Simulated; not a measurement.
# IrBr6Ba2Sr, a composed functional: a self-consistent calculation at fixed positions

Program: an electronic-structure code (development build), plane waves with its own PAW datasets. The cell is a known structure type with other elements put in, at an estimated volume. It was generated, and needn't be a real material.

## Input

Lengths are in Å, energies in eV and positions fractional. Keys for the starting density, mixing and convergence are left out.

```yaml
crystal:
  lattice:
    - [7.38994074, 0.0, 0.0]
    - [3.64122259, 6.43060915, 0.0]
    - [3.64122259, 2.12264891, 6.07017702]
  atoms:
    - { symbol: Ir, position: [0.5, 0.5, 0.5] }
    - { symbol: Br, position: [0.7222, 0.7222, 0.2747] }
    - { symbol: Br, position: [0.2747, 0.7222, 0.7222] }
    - { symbol: Br, position: [0.7222, 0.2747, 0.7222] }
    - { symbol: Br, position: [0.2778, 0.2778, 0.7253] }
    - { symbol: Br, position: [0.2778, 0.7253, 0.2778] }
    - { symbol: Br, position: [0.7253, 0.2778, 0.2778] }
    - { symbol: Ba, position: [0.2505, 0.2505, 0.2505] }
    - { symbol: Ba, position: [0.7495, 0.7495, 0.7495] }
    - { symbol: Sr, position: [0.0, 0.0, 0.0] }
kpoints:
  mp_grid: { grid: [3, 3, 3], shift: [0.5, 0.5, 0.5] }
magnetization:
  spin_polarized: false
scf:
  occupations: { method: gaussian, width: 0.0288 }
  lower_state_search: "off"
hamiltonian:
  pseudopotentials: { kind: paw }
  xc: { exchange: { pbe: 0.59, b88: 0.41 }, correlation: pbe }
basis:
  ecutwfc: 420
```

## Result

- Free energy: -44155.7063 eV per cell, -4415.5706 eV per atom (its zero depends on the PAW datasets)
- Energy extrapolated to zero smearing: -44155.7012 eV per cell
- Valence electrons: 89
- k-points at the start of the run: 6
- Spin: not polarised

Electrons near each atom are the smooth valence density's integral over a sphere (radii in Å: Ir 1.40, Br 1.40, Ba 1.40, Sr 1.40). The spheres may overlap, only waves up to 11 Å⁻¹ are summed, and the values aren't ionic charges.

| Atom | Electrons |
|---|---|
| Ir 1 | 16.85 |
| Br 2 | 6.35 |
| Br 3 | 6.35 |
| Br 4 | 6.35 |
| Br 5 | 6.35 |
| Br 6 | 6.35 |
| Br 7 | 6.35 |
| Ba 8 | 7.30 |
| Ba 9 | 7.30 |
| Sr 10 | 8.18 |

Long-wave Fourier components of the smooth valence density, as its integral over the cell times exp(-iG·r), in electrons:

| h k l | d, Å | Re | Im |
|---|---|---|---|
| 0 0 1 | 6.070 | -12.6 | 0.00 |
| 1 0 0 | 6.070 | -12.6 | 0.00 |
| 0 1 0 | 6.070 | -12.6 | 0.00 |
| 1 1 1 | 6.012 | -13.2 | 0.00 |
| 1 0 1 | 5.244 | 19.6 | 0.00 |
| 0 1 1 | 5.244 | 19.6 | 0.00 |
| 1 1 0 | 5.244 | 19.6 | 0.00 |
| 0 1 -1 | 3.722 | 19.9 | 0.00 |
| 1 0 -1 | 3.722 | 19.9 | 0.00 |
| 1 -1 0 | 3.722 | 19.9 | 0.00 |
| 1 1 2 | 3.695 | 20.0 | 0.00 |
| 1 2 1 | 3.695 | 20.0 | 0.00 |
| 2 1 1 | 3.695 | 20.0 | 0.00 |
| 1 1 -1 | 3.173 | -4.61 | 0.00 |

This state isn't known to be the ground state.
